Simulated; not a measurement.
# Pd, PBE: a self-consistent calculation at fixed positions

Program: an electronic-structure code (development build), plane waves with its own PAW datasets. The cell is a known structure type with other elements put in, then strained and with its atoms displaced. It was generated, and needn't be a real material.

## Input

Lengths are in Å, energies in eV and positions fractional. Keys for the starting density, mixing and convergence are left out.

```yaml
crystal:
  lattice:
    - [0.028659, 1.90451, 1.883341]
    - [1.958519, 0.012835, 1.899164]
    - [2.011462, 1.973278, -0.040109]
  atoms:
    - { symbol: Pd, position: [0.161233, 0.964746, 0.886601] }
kpoints:
  mp_grid: { grid: [8, 8, 8], shift: [0.5, 0.0, 0.5] }
magnetization:
  spin_polarized: false
scf:
  occupations: { method: fermi_dirac }
  lower_state_search: "off"
hamiltonian:
  pseudopotentials: { kind: paw }
  xc: pbe
basis:
  ecutwfc: 420
```

## Result

- Free energy: -6972.8560 eV per cell, -6972.8560 eV per atom (its zero depends on the PAW datasets)
- Energy extrapolated to zero smearing: -6972.8261 eV per cell
- Valence electrons: 18
- k-points at the start of the run: 256
- Spin: not polarised

Electrons near each atom are the smooth valence density's integral over a sphere (radii in Å: Pd 1.40). The spheres may overlap, only waves up to 11 Å⁻¹ are summed, and the values aren't ionic charges.

| Atom | Electrons |
|---|---|
| Pd 1 | 17.39 |

Long-wave Fourier components of the smooth valence density, as its integral over the cell times exp(-iG·r), in electrons:

| h k l | d, Å | Re | Im |
|---|---|---|---|
| 0 0 1 | 2.299 | 6.74 | 5.82 |
| 1 1 1 | 2.236 | 8.59 | -0.68 |
| 0 1 0 | 2.219 | 8.32 | 1.87 |
| 1 0 0 | 2.193 | 4.45 | -7.13 |
| 0 1 1 | 1.969 | 4.29 | 5.81 |
| 1 0 1 | 1.931 | 6.69 | -2.07 |
| 1 1 0 | 1.911 | 4.84 | -4.90 |
| 1 1 2 | 1.408 | 2.88 | 2.11 |
| 1 0 -1 | 1.379 | -0.52 | -3.32 |
| 0 1 -1 | 1.378 | 2.95 | -1.58 |
| 1 2 1 | 1.363 | 3.21 | 0.46 |
| 1 -1 0 | 1.351 | 1.04 | -2.98 |
| 2 1 1 | 1.339 | 1.41 | -2.73 |
| 0 1 2 | 1.203 | -0.16 | 2.06 |

This state isn't known to be the ground state.
